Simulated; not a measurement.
# Zn2W2O8, PBE: a self-consistent calculation at fixed positions

Program: an electronic-structure code (development build), plane waves with its own PAW datasets. The cell is strained, with displaced atoms. It was generated, and needn't be a real material.

## Input

Lengths are in Å, energies in eV and positions fractional. Keys for the starting density, mixing and convergence are left out.

```yaml
crystal:
  lattice:
    - [4.69426528, -0.00527073, -0.00451126]
    - [-0.00642447, 5.7285353, 0.00514072]
    - [-0.05913942, 0.00448858, 4.92548766]
  atoms:
    - { symbol: Zn, position: [0.50538194, 0.68790375, 0.25136143] }
    - { symbol: Zn, position: [0.5027199, 0.31510928, 0.74658667] }
    - { symbol: W, position: [0.99320592, 0.18818002, 0.25102977] }
    - { symbol: W, position: [0.99941111, 0.81862573, 0.75763857] }
    - { symbol: O, position: [0.25036942, 0.35072918, 0.37856597] }
    - { symbol: O, position: [0.75156541, 0.36348912, 0.11028565] }
    - { symbol: O, position: [0.76061062, 0.64563207, 0.60900793] }
    - { symbol: O, position: [0.2457411, 0.64064849, 0.88553828] }
    - { symbol: O, position: [0.20672922, 0.89250093, 0.47738005] }
    - { symbol: O, position: [0.80216768, 0.89337, 0.02846954] }
    - { symbol: O, position: [0.79789433, 0.10206746, 0.52159323] }
    - { symbol: O, position: [0.19815097, 0.11027832, 0.97778139] }
kpoints:
  mp_grid: { grid: [4, 3, 4], shift: [0.0, 0.5, 0.0] }
magnetization:
  spin_polarized: false
scf:
  occupations: { method: fermi_dirac }
  lower_state_search: "off"
hamiltonian:
  pseudopotentials: { kind: paw }
  xc: pbe
basis:
  ecutwfc: 420
```

## Result

- Free energy: -31944.7881 eV per cell, -2662.0657 eV per atom (its zero depends on the PAW datasets)
- Energy extrapolated to zero smearing: -31944.7881 eV per cell
- Valence electrons: 100
- k-points at the start of the run: 26
- Spin: not polarised

Electrons near each atom are the smooth valence density's integral over a sphere (radii in Å: Zn 1.40, W 1.40, O 0.95). The spheres may overlap, only waves up to 11 Å⁻¹ are summed, and the values aren't ionic charges.

| Atom | Electrons |
|---|---|
| Zn 1 | 11.08 |
| Zn 2 | 11.04 |
| W 3 | 15.59 |
| W 4 | 15.49 |
| O 5 | 5.97 |
| O 6 | 5.95 |
| O 7 | 5.95 |
| O 8 | 5.94 |
| O 9 | 5.91 |
| O 10 | 6.00 |
| O 11 | 5.98 |
| O 12 | 5.95 |

Long-wave Fourier components of the smooth valence density, as its integral over the cell times exp(-iG·r), in electrons:

| h k l | d, Å | Re | Im |
|---|---|---|---|
| 0 1 0 | 5.729 | 4.40 | -0.03 |
| 0 0 1 | 4.925 | 0.21 | -0.48 |
| 1 0 0 | 4.694 | 7.44 | 0.87 |
| 0 1 1 | 3.738 | -7.88 | 0.23 |
| 0 1 -1 | 3.731 | 7.21 | 0.00 |
| 1 -1 0 | 3.635 | 18.5 | -0.17 |
| 1 1 0 | 3.627 | 17.9 | -0.04 |
| 1 0 -1 | 3.420 | 0.34 | -0.37 |
| 1 0 1 | 3.376 | 1.36 | 0.05 |
| 1 -1 -1 | 2.940 | -27.5 | 0.21 |
| 1 1 -1 | 2.933 | 28.1 | -0.56 |
| 1 -1 1 | 2.909 | 27.8 | -0.34 |
| 1 1 1 | 2.908 | -27.3 | 0.91 |
| 0 2 0 | 2.864 | -20.7 | 0.62 |

This state isn't known to be the ground state.
